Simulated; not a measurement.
# Re4Pt2C4, r2SCAN: a self-consistent calculation at fixed positions

Program: an electronic-structure code (development build), plane waves with its own PAW datasets. The cell is a known structure type with other elements put in, at an estimated volume. It was generated, and needn't be a real material.

## Input

Lengths are in Å, energies in eV and positions fractional. Keys for the starting density, mixing and convergence are left out.

```yaml
crystal:
  lattice:
    - [3.01207468, 0.0, 0.0]
    - [1.50603734, -4.8991064, 0.0]
    - [0.0, 0.0, -7.38665282]
  atoms:
    - { symbol: Re, position: [0.142, 0.716, 0.931] }
    - { symbol: Re, position: [0.858, 0.284, 0.431] }
    - { symbol: Re, position: [0.858, 0.284, 0.069] }
    - { symbol: Re, position: [0.142, 0.716, 0.569] }
    - { symbol: Pt, position: [0.406, 0.188, 0.75] }
    - { symbol: Pt, position: [0.594, 0.812, 0.25] }
    - { symbol: C, position: [0.755, 0.49, 0.75] }
    - { symbol: C, position: [0.245, 0.51, 0.25] }
    - { symbol: C, position: [0.5, 0.0, 0.0] }
    - { symbol: C, position: [0.5, 0.0, 0.5] }
kpoints:
  mp_grid: { grid: [6, 4, 3], shift: [0.0, 0.0, 0.0] }
magnetization:
  spin_polarized: false
scf:
  occupations: { method: fermi_dirac, width: 0.0286 }
  lower_state_search: "off"
hamiltonian:
  pseudopotentials: { kind: paw }
  xc: r2scan
basis:
  ecutwfc: 500
```

## Result

- Free energy: -69594.0017 eV per cell, -6959.4002 eV per atom (its zero depends on the PAW datasets)
- Energy extrapolated to zero smearing: -69593.9932 eV per cell
- Valence electrons: 112
- k-points at the start of the run: 28
- Spin: not polarised

Electrons near each atom are the smooth valence density's integral over a sphere (radii in Å: Re 1.40, Pt 1.40, C 1.06). The spheres may overlap, only waves up to 11 Å⁻¹ are summed, and the values aren't ionic charges.

| Atom | Electrons |
|---|---|
| Re 1 | 14.03 |
| Re 2 | 14.03 |
| Re 3 | 14.03 |
| Re 4 | 14.03 |
| Pt 5 | 17.67 |
| Pt 6 | 17.67 |
| C 7 | 3.92 |
| C 8 | 3.92 |
| C 9 | 4.31 |
| C 10 | 4.31 |

Long-wave Fourier components of the smooth valence density, as its integral over the cell times exp(-iG·r), in electrons:

| h k l | d, Å | Re | Im |
|---|---|---|---|
| 0 1 0 | 4.899 | 1.21 | 0.00 |
| 0 1 1 | 4.083 | 7.76 | 0.00 |
| 0 1 -1 | 4.083 | -7.76 | 0.00 |
| 0 0 2 | 3.693 | 0.21 | 0.00 |
| 0 1 2 | 2.949 | -3.55 | 0.00 |
| 0 1 -2 | 2.949 | -3.55 | 0.00 |
| 1 0 0 | 2.879 | -1.92 | 0.00 |
| 1 1 0 | 2.879 | -1.92 | 0.00 |
| 1 0 1 | 2.683 | 16.2 | 0.00 |
| 1 0 -1 | 2.683 | -16.2 | 0.00 |
| 1 1 1 | 2.683 | -16.2 | 0.00 |
| 1 1 -1 | 2.683 | 16.2 | 0.00 |
| 0 2 0 | 2.450 | -28.5 | 0.00 |
| 0 2 1 | 2.325 | 15.1 | 0.00 |

This state isn't known to be the ground state.
